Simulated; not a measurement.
# Eu2As2Mn2F2, PBE: a self-consistent calculation at fixed positions

Program: an electronic-structure code (development build), plane waves with its own PAW datasets. The cell matches entry 1548553 of the Crystallography Open Database, at 1.036 times its volume per atom.

## Input

Lengths are in Å, energies in eV and positions fractional. Keys for the starting density, mixing and convergence are left out.

```yaml
crystal:
  lattice:
    - [4.171158, 0.0, 0.0]
    - [0.0, 4.171158, 0.0]
    - [0.0, 0.0, 9.191512]
  atoms:
    - { symbol: Eu, position: [0.5, 0.0, 0.34531] }
    - { symbol: Eu, position: [0.0, 0.5, 0.65469] }
    - { symbol: As, position: [0.0, 0.5, 0.1684] }
    - { symbol: As, position: [0.5, 0.0, 0.8316] }
    - { symbol: Mn, position: [0.0, 0.0, 0.0] }
    - { symbol: Mn, position: [0.5, 0.5, 0.0] }
    - { symbol: F, position: [0.5, 0.5, 0.5] }
    - { symbol: F, position: [0.0, 0.0, 0.5] }
kpoints:
  mp_grid: { grid: [4, 4, 2], shift: [0.5, 0.5, 0.5] }
magnetization:
  spin_polarized: false
scf:
  occupations: { method: fermi_dirac }
  lower_state_search: "off"
hamiltonian:
  pseudopotentials: { kind: paw }
  xc: pbe
basis:
  ecutwfc: 420
```

## Result

- Free energy: -36652.9984 eV per cell, -4581.6248 eV per atom (its zero depends on the PAW datasets)
- Energy extrapolated to zero smearing: -36651.9875 eV per cell
- Valence electrons: 108
- k-points at the start of the run: 3
- Spin: not polarised

Electrons near each atom are the smooth valence density's integral over a sphere (radii in Å: Eu 1.40, As 1.40, Mn 1.40, F 0.96). The spheres may overlap, only waves up to 11 Å⁻¹ are summed, and the values aren't ionic charges.

| Atom | Electrons |
|---|---|
| Eu 1 | 14.65 |
| Eu 2 | 14.65 |
| As 3 | 14.10 |
| As 4 | 14.10 |
| Mn 5 | 14.28 |
| Mn 6 | 14.28 |
| F 7 | 6.70 |
| F 8 | 6.70 |

Long-wave Fourier components of the smooth valence density, as its integral over the cell times exp(-iG·r), in electrons:

| h k l | d, Å | Re | Im |
|---|---|---|---|
| 0 0 1 | 9.191 | 11.5 | 0.00 |
| 0 0 2 | 4.596 | 15.5 | 0.00 |
| 0 1 1 | 3.798 | 0.00 | 1.04 |
| 0 1 -1 | 3.798 | 0.00 | -1.04 |
| 1 0 1 | 3.798 | 0.00 | -1.04 |
| 1 0 -1 | 3.798 | 0.00 | 1.04 |
| 0 1 2 | 3.089 | 0.00 | 35.9 |
| 0 1 -2 | 3.089 | 0.00 | -35.9 |
| 1 0 2 | 3.089 | 0.00 | -35.9 |
| 1 0 -2 | 3.089 | 0.00 | 35.9 |
| 0 0 3 | 3.064 | 8.71 | 0.00 |
| 1 1 0 | 2.950 | -7.57 | 0.00 |
| 1 -1 0 | 2.950 | -7.57 | 0.00 |
| 1 1 1 | 2.808 | 10.2 | 0.00 |

This state isn't known to be the ground state.
